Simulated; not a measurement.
# Ni2Cl4, a composed functional: a self-consistent calculation at fixed positions

Program: an electronic-structure code (development build), plane waves with its own PAW datasets. The cell is a known structure type with other elements put in, at an estimated volume. It was generated, and needn't be a real material.

## Input

Lengths are in Å, energies in eV and positions fractional. Keys for the starting density, mixing and convergence are left out.

```yaml
crystal:
  lattice:
    - [3.66514572, 0.0, 0.0]
    - [0.0, 3.66514572, 0.0]
    - [0.0, 0.0, 10.56948887]
  atoms:
    - { symbol: Ni, position: [0.0, 0.0, 0.0], spin: 2.0 }
    - { symbol: Ni, position: [0.5, 0.5, 0.5], spin: 2.0 }
    - { symbol: Cl, position: [0.0, 0.5, 0.125] }
    - { symbol: Cl, position: [0.0, 0.5, 0.625] }
    - { symbol: Cl, position: [0.5, 0.0, 0.375] }
    - { symbol: Cl, position: [0.5, 0.0, 0.875] }
kpoints:
  mp_grid: { grid: [3, 3, 1], shift: [0, 0, 0] }
magnetization:
  spin_polarized: true
scf:
  occupations: { method: fermi_dirac, width: 0.0207 }
hamiltonian:
  pseudopotentials: { kind: paw }
  xc: { preset: r2scan0, exx: 0.123 }
basis:
  ecutwfc: 500
```

## Result

The hybrid ran on the mesh above. Its free energy and density were then corrected to a 5×5×2 mesh, by adding the change that an r2SCAN run showed between the two meshes.

- Free energy: -16027.5577 eV per cell, -2671.2596 eV per atom (its zero depends on the PAW datasets)
- Valence electrons: 64
- Spin: collinear
- Total spin moment of the cell: about 4.0 μB

Electrons near each atom are the smooth valence density's integral over a sphere (radii in Å: Ni 1.38, Cl 1.28). The spheres may overlap, only waves up to 11 Å⁻¹ are summed, and the values aren't ionic charges. The spin moments are the program's own, from other spheres that don't overlap.

| Atom | Electrons | Spin moment, μB |
|---|---|---|
| Ni 1 | 17.37 | 1.71 |
| Ni 2 | 17.37 | 1.71 |
| Cl 3 | 6.30 | 0.08 |
| Cl 4 | 6.29 | 0.09 |
| Cl 5 | 6.30 | 0.08 |
| Cl 6 | 6.29 | 0.09 |

Long-wave Fourier components of the smooth valence density, as the integral over the cell of the density times exp(-iG·r), in electrons:

| h k l | d, Å | Re | Im |
|---|---|---|---|
| 0 0 2 | 5.285 | 32.0 | 0.00 |
| 0 0 3 | 3.523 | 0.00 | 0.04 |
| 0 1 1 | 3.463 | 28.3 | -0.07 |
| 0 1 -1 | 3.463 | 28.3 | -0.07 |
| 1 0 1 | 3.463 | 28.3 | 0.00 |
| 1 0 -1 | 3.463 | 28.3 | 0.00 |
| 0 1 2 | 3.012 | 0.04 | 14.2 |
| 0 1 -2 | 3.012 | -0.04 | -14.2 |
| 1 0 2 | 3.012 | 0.00 | -14.2 |
| 1 0 -2 | 3.012 | 0.00 | 14.2 |
| 0 0 4 | 2.642 | 13.9 | 0.00 |
| 1 1 0 | 2.592 | 14.0 | -0.08 |
| 1 -1 0 | 2.592 | 14.0 | 0.08 |
| 0 1 3 | 2.540 | 24.7 | -0.02 |

This state isn't known to be the ground state. The atoms' spin moments are those before the correction to the finer mesh.
